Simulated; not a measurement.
# Sc2, r2SCAN: a self-consistent calculation at fixed positions

Program: an electronic-structure code (development build), plane waves with its own PAW datasets. The cell is strained, with displaced atoms. It was generated, and needn't be a real material.

## Input

Lengths are in Å, energies in eV and positions fractional. Keys for the starting density, mixing and convergence are left out.

```yaml
crystal:
  lattice:
    - [1.618074, 2.783775, -0.002076]
    - [-1.60537, 2.77644, -0.000427]
    - [-0.002626, -0.002301, 5.14323]
  atoms:
    - { symbol: Sc, position: [0.336921, 0.315572, 0.25443] }
    - { symbol: Sc, position: [0.687975, 0.634649, 0.775908] }
kpoints:
  mp_grid: { grid: [6, 6, 4], shift: [0.0, 0.5, 0.5] }
magnetization:
  spin_polarized: false
scf:
  occupations: { method: fermi_dirac }
  lower_state_search: "off"
hamiltonian:
  pseudopotentials: { kind: paw }
  xc: r2scan
basis:
  ecutwfc: 500
```

## Result

- Free energy: -4281.1044 eV per cell, -2140.5522 eV per atom (its zero depends on the PAW datasets)
- Energy extrapolated to zero smearing: -4281.0421 eV per cell
- Valence electrons: 22
- k-points at the start of the run: 72
- Spin: not polarised

Electrons near each atom are the smooth valence density's integral over a sphere (radii in Å: Sc 1.40). The spheres may overlap, only waves up to 11 Å⁻¹ are summed, and the values aren't ionic charges.

| Atom | Electrons |
|---|---|
| Sc 1 | 9.52 |
| Sc 2 | 9.52 |

Long-wave Fourier components of the smooth valence density, as its integral over the cell times exp(-iG·r), in electrons:

| h k l | d, Å | Re | Im |
|---|---|---|---|
| 0 0 1 | 5.143 | 1.21 | -0.12 |
| 1 0 0 | 2.794 | -5.28 | 0.41 |
| 0 1 0 | 2.783 | -6.20 | -0.98 |
| 1 1 0 | 2.780 | -5.92 | -0.46 |
| 0 0 2 | 2.572 | -10.5 | 2.03 |
| 1 0 -1 | 2.457 | 8.90 | 0.15 |
| 1 0 1 | 2.454 | -9.39 | 1.65 |
| 0 1 1 | 2.448 | -9.05 | -0.55 |
| 0 1 -1 | 2.447 | 8.04 | 2.07 |
| 1 1 -1 | 2.447 | -9.08 | -1.59 |
| 1 1 1 | 2.445 | 8.50 | -0.15 |
| 1 0 -2 | 1.893 | 4.32 | 0.49 |
| 1 0 2 | 1.891 | 2.48 | -0.68 |
| 0 1 2 | 1.889 | 3.28 | -0.11 |

This state isn't known to be the ground state.
